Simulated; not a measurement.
# Bi4Se4Te2, PBE: a self-consistent calculation at fixed positions

Program: an electronic-structure code (development build), plane waves with its own PAW datasets. The cell is a slab in vacuum. It was generated, and needn't be a real material.

## Input

Lengths are in Å, energies in eV and positions fractional. Keys for the starting density, mixing and convergence are left out.

```yaml
crystal:
  lattice:
    - [4.116839, 0.0, 0.0]
    - [-1.87241, -10.042969, 0.0]
    - [0.0, 0.0, 22.85751798]
  atoms:
    - { symbol: Bi, position: [0.355707, 0.194443, 0.35696685] }
    - { symbol: Bi, position: [0.851835, 0.206159, 0.51344124] }
    - { symbol: Bi, position: [0.163511, 0.822026, 0.48586887] }
    - { symbol: Bi, position: [0.676141, 0.831798, 0.64303315] }
    - { symbol: Se, position: [0.057981, 0.637225, 0.38588847] }
    - { symbol: Se, position: [0.583727, 0.668282, 0.54281141] }
    - { symbol: Se, position: [0.435177, 0.382258, 0.45534355] }
    - { symbol: Se, position: [0.952869, 0.398578, 0.6129731] }
    - { symbol: Te, position: [0.770777, 0.016271, 0.41824356] }
    - { symbol: Te, position: [0.248987, 0.035146, 0.57789843] }
kpoints:
  mp_grid: { grid: [5, 2, 1], shift: [0.5, 0.0, 0.0] }
magnetization:
  spin_polarized: false
scf:
  occupations: { method: fermi_dirac }
hamiltonian:
  pseudopotentials: { kind: paw }
  xc: pbe
basis:
  ecutwfc: 420
efield:
  axis: 3
  dipole_correction: true
```

## Result

- Free energy: -85419.9384 eV per cell, -8541.9938 eV per atom (its zero depends on the PAW datasets)
- Energy extrapolated to zero smearing: -85419.7897 eV per cell
- Valence electrons: 156
- k-points at the start of the run: 6
- Spin: not polarised

Electrons near each atom are the smooth valence density's integral over a sphere (radii in Å: Bi 1.40, Se 1.40, Te 1.40). The spheres may overlap, only waves up to 11 Å⁻¹ are summed, and the values aren't ionic charges.

| Atom | Electrons |
|---|---|
| Bi 1 | 12.66 |
| Bi 2 | 12.72 |
| Bi 3 | 12.70 |
| Bi 4 | 12.65 |
| Se 5 | 14.64 |
| Se 6 | 14.80 |
| Se 7 | 14.72 |
| Se 8 | 14.63 |
| Te 9 | 14.11 |
| Te 10 | 14.10 |

Long-wave Fourier components of the smooth valence density, as its integral over the cell times exp(-iG·r), in electrons:

| h k l | d, Å | Re | Im |
|---|---|---|---|
| 0 0 1 | 22.858 | -130 | -0.66 |
| 0 0 2 | 11.429 | 68.9 | 0.85 |
| 0 1 0 | 10.043 | 9.76 | -1.12 |
| 0 1 1 | 9.195 | -16.8 | 1.49 |
| 0 1 -1 | 9.195 | 1.34 | 0.32 |
| 0 0 3 | 7.619 | -7.61 | -0.41 |
| 0 1 2 | 7.544 | 12.9 | -1.14 |
| 0 1 -2 | 7.544 | -6.13 | 0.43 |
| 0 1 3 | 6.070 | -2.47 | 0.46 |
| 0 1 -3 | 6.070 | 1.79 | -1.12 |
| 0 0 4 | 5.714 | -25.0 | -0.43 |
| 0 2 0 | 5.021 | -11.3 | -1.13 |
| 0 1 4 | 4.967 | -4.07 | -0.19 |
| 0 1 -4 | 4.967 | 3.89 | 2.24 |

This state isn't known to be the ground state.
